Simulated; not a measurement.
# Li4Ga4S8, r2SCAN: a self-consistent calculation at fixed positions

Program: an electronic-structure code (development build), plane waves with its own PAW datasets. The cell is strained, with displaced atoms. It was generated, and needn't be a real material.

## Input

Lengths are in Å, energies in eV and positions fractional. Keys for the starting density, mixing and convergence are left out.

```yaml
crystal:
  lattice:
    - [6.553771, 0.009985, -0.02408]
    - [0.012058, 7.886851, 0.015227]
    - [-0.023042, 0.012066, 6.286916]
  atoms:
    - { symbol: Li, position: [0.426774, 0.146574, 0.120334] }
    - { symbol: Li, position: [0.59448, 0.856916, 0.621305] }
    - { symbol: Li, position: [0.112466, 0.645117, 0.617666] }
    - { symbol: Li, position: [0.886061, 0.34393, 0.144419] }
    - { symbol: Ga, position: [0.05889, 0.122851, 0.62116] }
    - { symbol: Ga, position: [0.927259, 0.891042, 0.122804] }
    - { symbol: Ga, position: [0.424883, 0.630671, 0.120666] }
    - { symbol: Ga, position: [0.551019, 0.373576, 0.602183] }
    - { symbol: S, position: [0.082122, 0.622513, 0.996354] }
    - { symbol: S, position: [0.874611, 0.371282, 0.520177] }
    - { symbol: S, position: [0.411719, 0.127251, 0.532388] }
    - { symbol: S, position: [0.590522, 0.863773, 0.010259] }
    - { symbol: S, position: [0.054312, 0.122638, 0.97756] }
    - { symbol: S, position: [0.943582, 0.88044, 0.503295] }
    - { symbol: S, position: [0.447714, 0.634365, 0.492913] }
    - { symbol: S, position: [0.58514, 0.385418, 0.994977] }
kpoints:
  mp_grid: { grid: [3, 3, 3], shift: [0.5, 0.5, 0.5] }
magnetization:
  spin_polarized: false
scf:
  occupations: { method: fermi_dirac }
  lower_state_search: "off"
hamiltonian:
  pseudopotentials: { kind: paw }
  xc: r2scan
basis:
  ecutwfc: 500
```

## Result

- Free energy: -23245.9128 eV per cell, -1452.8696 eV per atom (its zero depends on the PAW datasets)
- Energy extrapolated to zero smearing: -23245.9128 eV per cell
- Valence electrons: 112
- k-points at the start of the run: 14
- Spin: not polarised

Electrons near each atom are the smooth valence density's integral over a sphere (radii in Å: Li 1.40, Ga 1.40, S 1.32). The spheres may overlap, only waves up to 11 Å⁻¹ are summed, and the values aren't ionic charges.

| Atom | Electrons |
|---|---|
| Li 1 | 2.74 |
| Li 2 | 3.05 |
| Li 3 | 2.96 |
| Li 4 | 3.07 |
| Ga 5 | 12.29 |
| Ga 6 | 12.13 |
| Ga 7 | 12.17 |
| Ga 8 | 12.36 |
| S 9 | 5.31 |
| S 10 | 5.44 |
| S 11 | 5.43 |
| S 12 | 5.43 |
| S 13 | 5.50 |
| S 14 | 5.47 |
| S 15 | 5.47 |
| S 16 | 5.42 |

Long-wave Fourier components of the smooth valence density, as the integral over the cell of the density times exp(-iG·r), in electrons:

| h k l | d, Å | Re | Im |
|---|---|---|---|
| 0 1 0 | 7.887 | 1.26 | -0.24 |
| 1 0 0 | 6.554 | -0.90 | 1.85 |
| 0 0 1 | 6.287 | -1.06 | 0.82 |
| 1 1 0 | 5.048 | 28.0 | -0.19 |
| 1 -1 0 | 5.033 | 24.4 | 1.64 |
| 0 1 1 | 4.925 | 17.3 | 18.4 |
| 0 1 -1 | 4.907 | -16.2 | 17.0 |
| 1 0 -1 | 4.554 | 0.05 | -0.90 |
| 1 0 1 | 4.520 | 3.01 | 1.58 |
| 1 -1 -1 | 3.945 | -7.98 | 9.18 |
| 0 2 0 | 3.943 | -1.29 | -0.28 |
| 1 1 -1 | 3.942 | -7.10 | 8.26 |
| 1 1 1 | 3.930 | 5.14 | 4.90 |
| 1 -1 1 | 3.913 | 5.62 | 10.2 |

This state isn't known to be the ground state.
